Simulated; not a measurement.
# Ca2BLi4, PBE: a self-consistent calculation at fixed positions

Program: an electronic-structure code (development build), plane waves with its own PAW datasets. The cell is a known structure type with other elements put in, at an estimated volume. It was generated, and needn't be a real material.

## Input

Lengths are in Å, energies in eV and positions fractional. Keys for the starting density, mixing and convergence are left out.

```yaml
crystal:
  lattice:
    - [4.752969, 0.0, 0.0]
    - [-2.376484, 4.116199, 0.0]
    - [-2.376484, 1.372066, 6.507261]
  atoms:
    - { symbol: Ca, position: [0.40695, 0.59305, 0.22085] }
    - { symbol: Ca, position: [0.26645, 0.73355, 0.79935] }
    - { symbol: B, position: [0.1244, 0.8756, 0.3732] }
    - { symbol: Li, position: [0.836, 0.164, 0.508] }
    - { symbol: Li, position: [0.7006, 0.2994, 0.1018] }
    - { symbol: Li, position: [0.9967, 0.0033, 0.9901] }
    - { symbol: Li, position: [0.541, 0.459, 0.623] }
kpoints:
  mp_grid: { grid: [5, 5, 3], shift: [0.5, 0.5, 0.0] }
magnetization:
  spin_polarized: false
scf:
  occupations: { method: fermi_dirac, width: 0.0188 }
  lower_state_search: "off"
hamiltonian:
  pseudopotentials: { kind: paw }
  xc: pbe
basis:
  ecutwfc: 420
```

## Result

- Free energy: -4605.3530 eV per cell, -657.9076 eV per atom (its zero depends on the PAW datasets)
- Energy extrapolated to zero smearing: -4605.3503 eV per cell
- Valence electrons: 35
- k-points at the start of the run: 24
- Spin: not polarised

Electrons near each atom are the smooth valence density's integral over a sphere (radii in Å: Ca 1.40, B 1.15, Li 1.40). The spheres may overlap, only waves up to 11 Å⁻¹ are summed, and the values aren't ionic charges.

| Atom | Electrons |
|---|---|
| Ca 1 | 8.57 |
| Ca 2 | 8.53 |
| B 3 | 2.23 |
| Li 4 | 2.62 |
| Li 5 | 2.72 |
| Li 6 | 2.80 |
| Li 7 | 2.63 |

Long-wave Fourier components of the smooth valence density, as its integral over the cell times exp(-iG·r), in electrons:

| h k l | d, Å | Re | Im |
|---|---|---|---|
| 0 0 1 | 6.507 | 2.53 | -1.62 |
| 0 1 0 | 4.028 | -4.41 | 7.51 |
| 1 0 0 | 4.028 | -4.41 | -7.51 |
| 1 -1 -1 | 4.028 | -4.41 | 7.51 |
| 1 -1 0 | 3.793 | -2.63 | 5.18 |
| 0 1 1 | 3.793 | -2.63 | 5.17 |
| 1 0 -1 | 3.793 | -2.63 | -5.17 |
| 0 0 2 | 3.254 | -5.93 | -0.77 |
| 1 -1 -2 | 3.147 | 2.19 | -0.64 |
| 1 0 1 | 3.147 | 2.18 | 0.64 |
| 0 1 -1 | 3.147 | 2.18 | -0.64 |
| 1 -1 1 | 2.833 | 2.08 | -4.78 |
| 0 1 2 | 2.833 | 2.08 | -4.78 |
| 1 0 -2 | 2.833 | 2.08 | 4.78 |

This state isn't known to be the ground state.
